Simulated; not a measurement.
# Ce2Cd2Cs2Se6, a composed functional: a self-consistent calculation at fixed positions

Program: an electronic-structure code (development build), plane waves with its own PAW datasets. The cell matches entry 4313789 of the Crystallography Open Database, at 0.985 times its volume per atom.

## Input

Lengths are in Å, energies in eV and positions fractional. Keys for the starting density, mixing and convergence are left out.

```yaml
crystal:
  lattice:
    - [4.36686, 0.0, 0.0]
    - [2.18343, -7.840306, 0.0]
    - [0.0, 0.0, -11.367787]
  atoms:
    - { symbol: Ce, position: [0.0, 0.0, 0.0] }
    - { symbol: Ce, position: [0.0, 0.0, 0.5] }
    - { symbol: Cd, position: [0.45987, 0.08026, 0.75] }
    - { symbol: Cd, position: [0.54013, 0.91974, 0.25] }
    - { symbol: Cs, position: [0.74216, 0.51568, 0.75] }
    - { symbol: Cs, position: [0.25784, 0.48432, 0.25] }
    - { symbol: Se, position: [0.06045, 0.8791, 0.75] }
    - { symbol: Se, position: [0.93955, 0.1209, 0.25] }
    - { symbol: Se, position: [0.37639, 0.24722, 0.94648] }
    - { symbol: Se, position: [0.62361, 0.75278, 0.44648] }
    - { symbol: Se, position: [0.62361, 0.75278, 0.05352] }
    - { symbol: Se, position: [0.37639, 0.24722, 0.55352] }
kpoints:
  mp_grid: { grid: [4, 3, 2], shift: [0.5, 0.0, 0.0] }
magnetization:
  spin_polarized: false
scf:
  occupations: { method: fermi_dirac }
  lower_state_search: standard
hamiltonian:
  pseudopotentials: { kind: paw }
  xc: { exchange: r2scan, correlation: pbe }
basis:
  ecutwfc: 500
```

## Result

- Free energy: -73969.4288 eV per cell, -6164.1191 eV per atom (its zero depends on the PAW datasets)
- Energy extrapolated to zero smearing: -73969.2059 eV per cell
- Valence electrons: 178
- k-points at the start of the run: 12
- Spin: not polarised

Electrons near each atom are the smooth valence density's integral over a sphere (radii in Å: Ce 1.40, Cd 1.40, Cs 1.40, Se 1.40). The spheres may overlap, only waves up to 11 Å⁻¹ are summed, and the values aren't ionic charges.

| Atom | Electrons |
|---|---|
| Ce 1 | 9.24 |
| Ce 2 | 9.24 |
| Cd 3 | 18.79 |
| Cd 4 | 18.79 |
| Cs 5 | 6.70 |
| Cs 6 | 6.70 |
| Se 7 | 15.17 |
| Se 8 | 15.17 |
| Se 9 | 15.13 |
| Se 10 | 15.13 |
| Se 11 | 15.13 |
| Se 12 | 15.13 |

Long-wave Fourier components of the smooth valence density, as its integral over the cell times exp(-iG·r), in electrons:

| h k l | d, Å | Re | Im |
|---|---|---|---|
| 0 1 0 | 7.840 | 60.9 | 0.00 |
| 0 1 1 | 6.454 | 15.3 | 0.00 |
| 0 1 -1 | 6.454 | -15.3 | 0.00 |
| 0 0 2 | 5.684 | -13.9 | 0.00 |
| 0 1 2 | 4.602 | -21.9 | 0.00 |
| 0 1 -2 | 4.602 | -21.9 | 0.00 |
| 1 0 0 | 4.207 | -30.6 | 0.00 |
| 1 1 0 | 4.207 | -30.6 | 0.00 |
| 1 0 1 | 3.945 | 19.8 | 0.00 |
| 1 0 -1 | 3.945 | -19.8 | 0.00 |
| 1 1 1 | 3.945 | -19.8 | 0.00 |
| 1 1 -1 | 3.945 | 19.8 | 0.00 |
| 0 2 0 | 3.920 | -10.9 | 0.00 |
| 0 2 1 | 3.706 | 3.15 | 0.00 |

This state isn't known to be the ground state.
